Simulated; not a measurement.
# Sr4Pd4In2, r2SCAN: a self-consistent calculation at fixed positions

Program: an electronic-structure code (development build), plane waves with its own PAW datasets. The cell matches entry 7222639 of the Crystallography Open Database, at 0.973 times its volume per atom.

## Input

Lengths are in Å, energies in eV and positions fractional. Keys for the starting density, mixing and convergence are left out.

```yaml
crystal:
  lattice:
    - [0.0, 5.97999, 0.0]
    - [5.195705, -2.989995, 0.0]
    - [1.946455, 0.0, -7.996808]
  atoms:
    - { symbol: Sr, position: [0.49104, 0.70288, 0.64786] }
    - { symbol: Sr, position: [0.78816, 0.29712, 0.85214] }
    - { symbol: Sr, position: [0.50896, 0.29712, 0.35214] }
    - { symbol: Sr, position: [0.21184, 0.70288, 0.14786] }
    - { symbol: Pd, position: [0.2688, 0.26626, 0.99699] }
    - { symbol: Pd, position: [0.00254, 0.73374, 0.50301] }
    - { symbol: Pd, position: [0.7312, 0.73374, 0.00301] }
    - { symbol: Pd, position: [0.99746, 0.26626, 0.49699] }
    - { symbol: In, position: [0.1345, 0.0, 0.75] }
    - { symbol: In, position: [0.8655, 0.0, 0.25] }
kpoints:
  mp_grid: { grid: [4, 4, 3], shift: [0.0, 0.0, 0.5] }
magnetization:
  spin_polarized: false
scf:
  occupations: { method: fermi_dirac, width: 0.0735 }
  lower_state_search: "off"
hamiltonian:
  pseudopotentials: { kind: paw }
  xc: r2scan
basis:
  ecutwfc: 500
```

## Result

- Free energy: -53394.1411 eV per cell, -5339.4141 eV per atom (its zero depends on the PAW datasets)
- Energy extrapolated to zero smearing: -53394.1022 eV per cell
- Valence electrons: 138
- k-points at the start of the run: 17
- Spin: not polarised

Electrons near each atom are the smooth valence density's integral over a sphere (radii in Å: Sr 1.40, Pd 1.40, In 1.40). The spheres may overlap, only waves up to 11 Å⁻¹ are summed, and the values aren't ionic charges.

| Atom | Electrons |
|---|---|
| Sr 1 | 8.06 |
| Sr 2 | 8.06 |
| Sr 3 | 8.06 |
| Sr 4 | 8.06 |
| Pd 5 | 17.33 |
| Pd 6 | 17.33 |
| Pd 7 | 17.33 |
| Pd 8 | 17.33 |
| In 9 | 11.61 |
| In 10 | 11.61 |

Long-wave Fourier components of the smooth valence density, as its integral over the cell times exp(-iG·r), in electrons:

| h k l | d, Å | Re | Im |
|---|---|---|---|
| 1 0 0 | 5.145 | 30.3 | 0.00 |
| 1 -1 0 | 5.145 | 30.3 | 0.00 |
| 0 1 0 | 5.048 | 6.26 | 0.00 |
| 1 0 1 | 4.586 | -17.6 | 0.00 |
| 1 -1 -1 | 4.586 | 17.6 | 0.00 |
| 1 0 -1 | 4.108 | -28.3 | 0.00 |
| 1 -1 1 | 4.108 | 28.3 | 0.00 |
| 0 0 2 | 3.998 | 30.4 | 0.00 |
| 0 1 2 | 3.572 | 1.37 | 0.00 |
| 1 0 2 | 3.359 | 4.21 | 0.00 |
| 1 -1 -2 | 3.359 | 4.21 | 0.00 |
| 2 -1 0 | 2.990 | -11.5 | 0.00 |
| 1 0 -2 | 2.987 | 20.8 | 0.00 |
| 1 -1 2 | 2.987 | 20.8 | 0.00 |

This state isn't known to be the ground state.
